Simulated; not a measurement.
# O2Zn4F2, r2SCAN: a self-consistent calculation at fixed positions

Program: an electronic-structure code (development build), plane waves with its own PAW datasets. The cell is a known structure type with other elements put in, then strained and with its atoms displaced. It was generated, and needn't be a real material.

## Input

Lengths are in Å, energies in eV and positions fractional. Keys for the starting density, mixing and convergence are left out.

```yaml
crystal:
  lattice:
    - [0.065915, 4.078524, 0.028633]
    - [4.063313, 0.065915, -0.086588]
    - [2.168474, 2.037875, -4.999585]
  atoms:
    - { symbol: O, position: [0.50473, 0.483807, 0.005414] }
    - { symbol: O, position: [0.243673, 0.748963, 0.489712] }
    - { symbol: Zn, position: [0.155429, 0.171935, 0.676257] }
    - { symbol: Zn, position: [0.900498, 0.417327, 0.183139] }
    - { symbol: Zn, position: [0.572984, 0.107333, 0.815543] }
    - { symbol: Zn, position: [0.836093, 0.846413, 0.317308] }
    - { symbol: F, position: [0.990923, 0.005581, 0.002192] }
    - { symbol: F, position: [0.755334, 0.24396, 0.504888] }
kpoints:
  mp_grid: { grid: [5, 5, 4], shift: [0.0, 0.0, 0.5] }
magnetization:
  spin_polarized: false
scf:
  occupations: { method: fermi_dirac, width: 0.0147 }
  lower_state_search: "off"
hamiltonian:
  pseudopotentials: { kind: paw }
  xc: r2scan
basis:
  ecutwfc: 500
```

## Result

- Free energy: -16044.7469 eV per cell, -2005.5934 eV per atom (its zero depends on the PAW datasets)
- Energy extrapolated to zero smearing: -16044.7462 eV per cell
- Valence electrons: 74
- k-points at the start of the run: 50
- Spin: not polarised

Electrons near each atom are the smooth valence density's integral over a sphere (radii in Å: O 0.95, Zn 1.40, F 0.96). The spheres may overlap, only waves up to 11 Å⁻¹ are summed, and the values aren't ionic charges.

| Atom | Electrons |
|---|---|
| O 1 | 5.57 |
| O 2 | 5.57 |
| Zn 3 | 12.79 |
| Zn 4 | 12.90 |
| Zn 5 | 13.13 |
| Zn 6 | 13.09 |
| F 7 | 7.16 |
| F 8 | 7.19 |

Long-wave Fourier components of the smooth valence density, as its integral over the cell times exp(-iG·r), in electrons:

| h k l | d, Å | Re | Im |
|---|---|---|---|
| 0 0 1 | 4.967 | -0.49 | -0.57 |
| 0 1 1 | 3.815 | 12.1 | 9.65 |
| 1 0 0 | 3.791 | 10.4 | 11.1 |
| 1 0 1 | 3.752 | 10.7 | -10.4 |
| 0 1 0 | 3.703 | 9.82 | -12.4 |
| 1 1 1 | 2.925 | 0.04 | -0.54 |
| 1 -1 0 | 2.830 | 0.14 | -1.14 |
| 0 1 2 | 2.621 | -14.1 | 14.2 |
| 1 0 -1 | 2.589 | -15.6 | 14.6 |
| 1 0 2 | 2.552 | -11.7 | -14.4 |
| 1 1 2 | 2.542 | 5.43 | 0.27 |
| 0 1 -1 | 2.514 | -15.8 | -13.4 |
| 1 -1 -1 | 2.502 | 4.46 | -1.66 |
| 1 1 0 | 2.499 | 4.52 | 0.75 |

This state isn't known to be the ground state.
